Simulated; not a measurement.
# Sc4Ge8, r2SCAN with spin-orbit coupling: a self-consistent calculation at fixed positions

Program: an electronic-structure code (development build), plane waves with its own PAW datasets. The cell is a known structure type with other elements put in, at an estimated volume. It was generated, and needn't be a real material.

## Input

Lengths are in Å, energies in eV and positions fractional. Keys for the starting density, mixing and convergence are left out.

```yaml
crystal:
  lattice:
    - [0.0, 5.275154, 0.0]
    - [0.0, -2.637577, 8.987351]
    - [4.593264, 2.637577, 0.0]
  atoms:
    - { symbol: Sc, position: [0.126, 0.252, 0.0] }
    - { symbol: Sc, position: [0.874, 0.748, 0.0] }
    - { symbol: Sc, position: [0.124, 0.248, 0.5] }
    - { symbol: Sc, position: [0.376, 0.752, 0.5] }
    - { symbol: Ge, position: [0.833, 0.0, 0.334] }
    - { symbol: Ge, position: [0.167, 0.0, 0.666] }
    - { symbol: Ge, position: [0.417, 0.5, 0.166] }
    - { symbol: Ge, position: [0.083, 0.5, 0.834] }
    - { symbol: Ge, position: [0.417, 0.834, 0.0] }
    - { symbol: Ge, position: [0.583, 0.166, 0.0] }
    - { symbol: Ge, position: [0.833, 0.666, 0.5] }
    - { symbol: Ge, position: [0.667, 0.334, 0.5] }
kpoints:
  mp_grid: { grid: [4, 2, 4], shift: [0.0, 0.0, 0.0] }
magnetization:
  noncollinear: true
  spin_orbit: true
scf:
  occupations: { method: gaussian, width: 0.0107 }
hamiltonian:
  pseudopotentials: { kind: paw_fr }
  xc: r2scan
basis:
  ecutwfc: 500
```

## Result

- Free energy: -42960.9695 eV per cell, -3580.0808 eV per atom (its zero depends on the PAW datasets)
- Energy extrapolated to zero smearing: -42960.9694 eV per cell
- Valence electrons: 156
- k-points at the start of the run: 32 (the crystal's symmetry wasn't imposed)
- Spin: spinor wavefunctions, with every site's spin moment under 0.01 μB

Electrons near each atom are the smooth valence density's integral over a sphere (radii in Å: Sc 1.40, Ge 1.40). The spheres may overlap, only waves up to 11 Å⁻¹ are summed, and the values aren't ionic charges.

| Atom | Electrons |
|---|---|
| Sc 1 | 9.91 |
| Sc 2 | 9.91 |
| Sc 3 | 9.91 |
| Sc 4 | 9.91 |
| Ge 5 | 12.92 |
| Ge 6 | 12.91 |
| Ge 7 | 12.92 |
| Ge 8 | 12.91 |
| Ge 9 | 12.88 |
| Ge 10 | 12.88 |
| Ge 11 | 12.88 |
| Ge 12 | 12.88 |

Long-wave Fourier components of the smooth valence density, as the integral over the cell of the density times exp(-iG·r), in electrons:

| h k l | d, Å | Re | Im |
|---|---|---|---|
| 0 2 0 | 4.494 | -9.89 | 0.00 |
| 1 0 0 | 4.433 | 3.16 | -3.16 |
| 1 0 1 | 4.433 | 3.16 | 3.16 |
| 1 -1 0 | 4.433 | 3.16 | 3.16 |
| 1 -1 1 | 4.433 | 3.16 | -3.16 |
| 0 1 1 | 4.090 | -0.45 | 0.00 |
| 0 1 -1 | 4.090 | -0.45 | 0.00 |
| 1 1 0 | 3.636 | -0.12 | -0.12 |
| 1 1 1 | 3.636 | -0.12 | 0.12 |
| 1 -2 0 | 3.636 | -0.14 | 0.14 |
| 1 -2 1 | 3.636 | -0.14 | -0.14 |
| 1 2 0 | 2.827 | 17.3 | -17.3 |
| 1 2 1 | 2.827 | 17.3 | 17.3 |
| 1 -3 0 | 2.827 | 17.3 | 17.3 |

This state isn't known to be the ground state.
